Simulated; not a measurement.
# P2Na6, a composed functional: a self-consistent calculation at fixed positions

Program: an electronic-structure code (development build), plane waves with its own PAW datasets. The cell is strained, with displaced atoms. It was generated, and needn't be a real material.

## Input

Lengths are in Å, energies in eV and positions fractional. Keys for the starting density, mixing and convergence are left out.

```yaml
crystal:
  lattice:
    - [4.899523, -0.001214, -0.098041]
    - [-2.450813, 4.364878, 0.056006]
    - [-0.173186, 0.014248, 8.667965]
  atoms:
    - { symbol: P, position: [0.33805, 0.651354, 0.253008] }
    - { symbol: P, position: [0.667736, 0.328548, 0.760618] }
    - { symbol: Na, position: [0.982329, 0.999347, 0.247481] }
    - { symbol: Na, position: [0.981231, 0.008483, 0.751577] }
    - { symbol: Na, position: [0.333811, 0.667535, 0.585804] }
    - { symbol: Na, position: [0.646247, 0.306016, 0.08628] }
    - { symbol: Na, position: [0.340125, 0.671505, 0.912781] }
    - { symbol: Na, position: [0.704112, 0.322001, 0.40476] }
kpoints:
  mp_grid: { grid: [4, 4, 2], shift: [0.0, 0.0, 0.5] }
magnetization:
  spin_polarized: false
scf:
  occupations: { method: fermi_dirac }
  lower_state_search: "off"
hamiltonian:
  pseudopotentials: { kind: paw }
  xc: { exchange: { b88: 0.28, slater: 0.72 }, correlation: pbe }
basis:
  ecutwfc: 420
```

## Result

- Free energy: -10236.5209 eV per cell, -1279.5651 eV per atom (its zero depends on the PAW datasets)
- Energy extrapolated to zero smearing: -10236.5200 eV per cell
- Valence electrons: 64
- k-points at the start of the run: 16
- Spin: not polarised

Electrons near each atom are the smooth valence density's integral over a sphere (radii in Å: P 1.39, Na 1.40). The spheres may overlap, only waves up to 11 Å⁻¹ are summed, and the values aren't ionic charges.

| Atom | Electrons |
|---|---|
| P 1 | 4.25 |
| P 2 | 4.24 |
| Na 3 | 8.36 |
| Na 4 | 8.36 |
| Na 5 | 8.30 |
| Na 6 | 8.32 |
| Na 7 | 8.31 |
| Na 8 | 8.30 |

Long-wave Fourier components of the smooth valence density, as its integral over the cell times exp(-iG·r), in electrons:

| h k l | d, Å | Re | Im |
|---|---|---|---|
| 0 0 1 | 8.663 | 0.67 | -0.38 |
| 0 1 0 | 4.364 | -1.68 | -1.25 |
| 0 0 2 | 4.331 | -8.38 | 0.91 |
| 1 -1 0 | 4.271 | -5.16 | 3.95 |
| 1 0 0 | 4.270 | -2.92 | 2.10 |
| 0 1 1 | 3.903 | -7.73 | -0.86 |
| 0 1 -1 | 3.893 | 9.26 | -0.36 |
| 1 -1 -1 | 3.888 | 9.14 | -2.19 |
| 1 0 -1 | 3.881 | -10.5 | -0.04 |
| 1 0 1 | 3.780 | 6.34 | -0.79 |
| 1 -1 1 | 3.777 | -6.71 | -0.51 |
| 1 -1 -2 | 3.098 | -17.5 | 0.71 |
| 1 0 -2 | 3.093 | -15.9 | -3.41 |
| 0 1 2 | 3.079 | -16.6 | -0.07 |

This state isn't known to be the ground state.
